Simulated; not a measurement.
# Nd2P2, r2SCAN +U: a self-consistent calculation at fixed positions

Program: an electronic-structure code (development build), plane waves with its own PAW datasets. The cell is a known structure type with other elements put in, at an estimated volume. It was generated, and needn't be a real material.

## Input

Lengths are in Å, energies in eV and positions fractional. Keys for the starting density, mixing and convergence are left out.

```yaml
crystal:
  lattice:
    - [5.84480409, 2.92240205, 2.92240205]
    - [2.92240205, 5.84480409, 2.92240205]
    - [2.92240205, 2.92240205, 5.84480409]
  atoms:
    - { symbol: Nd, position: [0.0, 0.0, 0.0], spin: 3.0 }
    - { symbol: Nd, position: [0.5, 0.5, 0.5], spin: -3.0 }
    - { symbol: P, position: [0.25, 0.25, 0.25] }
    - { symbol: P, position: [0.75, 0.75, 0.75] }
kpoints:
  mp_grid: { grid: [5, 5, 5], shift: [0.5, 0.5, 0.5] }
magnetization:
  spin_polarized: true
scf:
  occupations: { method: fermi_dirac }
hamiltonian:
  pseudopotentials: { kind: paw }
  xc: r2scan
  hubbard:
    projectors: all-electron-ortho-atomic
    sites: [{ species: Nd, l: f, u_eff: 4.95 }]
basis:
  ecutwfc: 500
```

## Result

- Free energy: -16215.2500 eV per cell, -4053.8125 eV per atom (its zero depends on the PAW datasets)
- Energy extrapolated to zero smearing: -16215.2401 eV per cell
- Valence electrons: 38
- k-points at the start of the run: 63 (the crystal's symmetry wasn't imposed)
- Spin: collinear
- Total spin moment of the cell: about 0.0 μB

Electrons near each atom are the smooth valence density's integral over a sphere (radii in Å: Nd 1.40, P 1.39). The spheres may overlap, only waves up to 11 Å⁻¹ are summed, and the values aren't ionic charges. The spin moments are the program's own, from other spheres that don't overlap.

| Atom | Electrons | Spin moment, μB |
|---|---|---|
| Nd 1 | 11.43 | 3.02 |
| Nd 2 | 11.43 | -3.02 |
| P 3 | 4.63 | 0.00 |
| P 4 | 4.63 | 0.00 |

Long-wave Fourier components of the smooth valence density, as its integral over the cell times exp(-iG·r), in electrons:

| h k l | d, Å | Re | Im |
|---|---|---|---|
| 2 2 2 | 3.374 | 10.1 | 0.00 |
| 0 1 1 | 3.374 | 10.1 | 0.00 |
| 1 1 0 | 3.374 | 10.1 | 0.00 |
| 1 0 1 | 3.374 | 10.1 | 0.00 |
| 1 1 2 | 2.922 | 16.0 | 0.00 |
| 1 2 1 | 2.922 | 16.0 | 0.00 |
| 2 1 1 | 2.922 | 16.0 | 0.00 |
| 2 3 3 | 2.067 | 7.51 | 0.00 |
| 3 3 2 | 2.067 | 7.51 | 0.00 |
| 3 2 3 | 2.067 | 7.51 | 0.00 |
| 0 1 -1 | 2.067 | 7.51 | 0.00 |
| 1 0 -1 | 2.067 | 7.51 | 0.00 |
| 1 -1 0 | 2.067 | 7.51 | 0.00 |
| 3 4 3 | 1.762 | 4.43 | 0.00 |

This state isn't known to be the ground state. An open f shell has many self-consistent states, and a run often ends in a higher one.
